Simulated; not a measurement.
# B4COCl5, r2SCAN: a self-consistent calculation at fixed positions

Program: an electronic-structure code (development build), plane waves with its own PAW datasets. The cell is a crystal's, with a point defect. It was generated, and needn't be a real material.

## Input

Lengths are in Å, energies in eV and positions fractional. Keys for the starting density, mixing and convergence are left out.

```yaml
crystal:
  lattice:
    - [5.492131, 3.128631, 2.438512]
    - [-5.469492, 3.051128, 2.487253]
    - [-0.0558, -6.225872, 2.52158]
  atoms:
    - { symbol: B, position: [0.306511, 0.301393, 0.306639] }
    - { symbol: B, position: [0.314943, 0.315081, 0.066156] }
    - { symbol: B, position: [0.068185, 0.317596, 0.318284] }
    - { symbol: B, position: [0.320619, 0.067275, 0.316566] }
    - { symbol: C, position: [0.496302, 0.503523, 0.498894] }
    - { symbol: O, position: [0.648941, 0.650889, 0.649255] }
    - { symbol: Cl, position: [0.117172, 0.121886, 0.797373] }
    - { symbol: Cl, position: [0.797575, 0.11554, 0.119049] }
    - { symbol: Cl, position: [0.538879, 0.54003, 0.083976] }
    - { symbol: Cl, position: [0.077531, 0.537883, 0.535612] }
    - { symbol: Cl, position: [0.534758, 0.078934, 0.54056] }
kpoints:
  mp_grid: { grid: [3, 3, 3], shift: [0.5, 0.0, 0.5] }
magnetization:
  spin_polarized: true
scf:
  occupations: { method: fermi_dirac, width: 0.0767 }
hamiltonian:
  pseudopotentials: { kind: paw }
  xc: r2scan
total_charge: -1
basis:
  ecutwfc: 500
```

## Result

- Free energy: -6863.5268 eV per cell, -623.9570 eV per atom (its zero depends on the PAW datasets)
- Energy extrapolated to zero smearing: -6863.5176 eV per cell
- Valence electrons: 58
- k-points at the start of the run: 14
- Spin: collinear, with every site's spin moment under 0.01 μB

Electrons near each atom are the smooth valence density's integral over a sphere (radii in Å: B 1.15, C 1.06, O 0.95, Cl 1.28). The spheres may overlap, only waves up to 11 Å⁻¹ are summed, and the values aren't ionic charges.

| Atom | Electrons |
|---|---|
| B 1 | 4.12 |
| B 2 | 3.53 |
| B 3 | 3.44 |
| B 4 | 3.06 |
| C 5 | 5.26 |
| O 6 | 6.08 |
| Cl 7 | 6.43 |
| Cl 8 | 6.42 |
| Cl 9 | 6.43 |
| Cl 10 | 6.40 |
| Cl 11 | 6.44 |

Long-wave Fourier components of the smooth valence density, as its integral over the cell times exp(-iG·r), in electrons:

| h k l | d, Å | Re | Im |
|---|---|---|---|
| 0 0 1 | 5.852 | -7.50 | -1.88 |
| 0 1 0 | 5.838 | -4.54 | -10.8 |
| 1 0 0 | 5.823 | -7.40 | -1.80 |
| 1 -1 0 | 5.480 | 11.4 | 5.11 |
| 1 0 -1 | 5.436 | 3.70 | 0.07 |
| 0 1 -1 | 5.370 | 11.2 | -4.97 |
| 1 -1 -1 | 4.032 | 5.66 | 0.39 |
| 1 -1 1 | 3.969 | 10.7 | 5.68 |
| 1 1 -1 | 3.927 | 5.42 | 0.08 |
| 0 1 1 | 3.483 | -1.72 | -2.59 |
| 1 0 1 | 3.460 | 1.03 | 3.68 |
| 1 1 0 | 3.443 | -2.30 | -2.81 |
| 1 -2 0 | 3.231 | -10.3 | -2.30 |
| 2 -1 0 | 3.224 | -10.6 | 3.01 |

This state isn't known to be the ground state.
